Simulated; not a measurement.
# AuTi2, r2SCAN: a self-consistent calculation at fixed positions

Program: an electronic-structure code (development build), plane waves with its own PAW datasets. The cell is a known structure type with other elements put in, at an estimated volume. It was generated, and needn't be a real material.

## Input

Lengths are in Å, energies in eV and positions fractional. Keys for the starting density, mixing and convergence are left out.

```yaml
crystal:
  lattice:
    - [0.0, 2.87677751, 2.87677751]
    - [2.87677751, 0.0, 2.87677751]
    - [2.87677751, 2.87677751, 0.0]
  atoms:
    - { symbol: Au, position: [0.0, 0.0, 0.0] }
    - { symbol: Ti, position: [0.25, 0.25, 0.25] }
    - { symbol: Ti, position: [0.75, 0.75, 0.75] }
kpoints:
  mp_grid: { grid: [5, 5, 5], shift: [0.0, 0.0, 0.0] }
magnetization:
  spin_polarized: false
scf:
  occupations: { method: fermi_dirac }
  lower_state_search: "off"
hamiltonian:
  pseudopotentials: { kind: paw }
  xc: r2scan
basis:
  ecutwfc: 500
```

## Result

- Free energy: -18170.7170 eV per cell, -6056.9057 eV per atom (its zero depends on the PAW datasets)
- Energy extrapolated to zero smearing: -18170.6563 eV per cell
- Valence electrons: 43
- k-points at the start of the run: 10
- Spin: not polarised

Electrons near each atom are the smooth valence density's integral over a sphere (radii in Å: Au 1.40, Ti 1.40). The spheres may overlap, only waves up to 11 Å⁻¹ are summed, and the values aren't ionic charges.

| Atom | Electrons |
|---|---|
| Au 1 | 18.69 |
| Ti 2 | 11.37 |
| Ti 3 | 11.37 |

Long-wave Fourier components of the smooth valence density, as its integral over the cell times exp(-iG·r), in electrons:

| h k l | d, Å | Re | Im |
|---|---|---|---|
| 0 0 1 | 3.322 | 12.7 | 0.00 |
| 0 1 0 | 3.322 | 12.7 | 0.00 |
| 1 0 0 | 3.322 | 12.7 | 0.00 |
| 1 1 1 | 3.322 | 12.7 | 0.00 |
| 0 1 1 | 2.877 | -2.86 | 0.00 |
| 1 0 1 | 2.877 | -2.86 | 0.00 |
| 1 1 0 | 2.877 | -2.86 | 0.00 |
| 0 1 -1 | 2.034 | 17.0 | 0.00 |
| 1 0 -1 | 2.034 | 17.0 | 0.00 |
| 1 1 2 | 2.034 | 17.0 | 0.00 |
| 1 2 1 | 2.034 | 17.0 | 0.00 |
| 1 -1 0 | 2.034 | 17.0 | 0.00 |
| 2 1 1 | 2.034 | 17.0 | 0.00 |
| 0 1 2 | 1.735 | 5.18 | 0.00 |

This state isn't known to be the ground state.
